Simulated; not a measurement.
# B2Tb, PBE +U: a self-consistent calculation at fixed positions

Program: an electronic-structure code (development build), plane waves with its own PAW datasets. The cell is strained, with displaced atoms. It was generated, and needn't be a real material.

## Input

Lengths are in Å, energies in eV and positions fractional. Keys for the starting density, mixing and convergence are left out.

```yaml
crystal:
  lattice:
    - [3.304751, 0.004179, 0.043025]
    - [-1.648757, 2.862957, -0.052028]
    - [0.050758, -0.041571, 3.932249]
  atoms:
    - { symbol: B, position: [0.323256, 0.66126, 0.509369] }
    - { symbol: B, position: [0.659616, 0.315284, 0.491487] }
    - { symbol: Tb, position: [0.991334, 0.023845, 0.963518], spin: 6.0 }
kpoints:
  mp_grid: { grid: [6, 6, 5], shift: [0.5, 0.5, 0.0] }
magnetization:
  spin_polarized: true
scf:
  occupations: { method: fermi_dirac, width: 0.0308 }
hamiltonian:
  pseudopotentials: { kind: paw }
  xc: pbe
  hubbard:
    projectors: all-electron-ortho-atomic
    sites: [{ species: Tb, l: f, u_eff: 6.58 }]
basis:
  ecutwfc: 420
```

## Result

- Free energy: -10256.5410 eV per cell, -3418.8470 eV per atom (its zero depends on the PAW datasets)
- Energy extrapolated to zero smearing: -10256.5390 eV per cell
- Valence electrons: 25
- k-points at the start of the run: 90
- Spin: collinear
- Total spin moment of the cell: about 6.2 μB

Electrons near each atom are the smooth valence density's integral over a sphere (radii in Å: B 1.15, Tb 1.40). The spheres may overlap, only waves up to 11 Å⁻¹ are summed, and the values aren't ionic charges. The spin moments are the program's own, from other spheres that don't overlap.

| Atom | Electrons | Spin moment, μB |
|---|---|---|
| B 1 | 2.94 | -0.02 |
| B 2 | 2.93 | -0.02 |
| Tb 3 | 16.95 | 6.02 |

Eigenvalues of the Hubbard occupation matrices (spin up; spin down):

- Tb 3 4f: 1.00 1.00 1.00 1.00 1.00 1.00 1.00; 0.00 0.00 0.00 0.00 0.01 0.01 0.99

Long-wave Fourier components of the smooth valence density, as the integral over the cell of the density times exp(-iG·r), in electrons:

| h k l | d, Å | Re | Im |
|---|---|---|---|
| 0 0 1 | 3.931 | 9.52 | 3.18 |
| 1 0 0 | 2.866 | 9.76 | 0.53 |
| 0 1 0 | 2.865 | 9.73 | -1.75 |
| 1 -1 0 | 2.858 | 9.38 | 2.28 |
| 1 -1 1 | 2.349 | 9.18 | 3.81 |
| 0 1 -1 | 2.339 | 9.36 | -3.28 |
| 1 0 1 | 2.329 | 9.64 | 2.57 |
| 1 0 -1 | 2.303 | 9.54 | -1.50 |
| 0 1 1 | 2.292 | 9.55 | 0.74 |
| 1 -1 -1 | 2.276 | 9.80 | -0.23 |
| 0 0 2 | 1.965 | 7.40 | 3.21 |
| 1 1 0 | 1.655 | 5.78 | -0.50 |
| 2 -1 0 | 1.652 | 5.61 | 1.43 |
| 1 -2 0 | 1.651 | 5.44 | 1.90 |

This state isn't known to be the ground state. An open f shell has many self-consistent states, and a run often ends in a higher one.
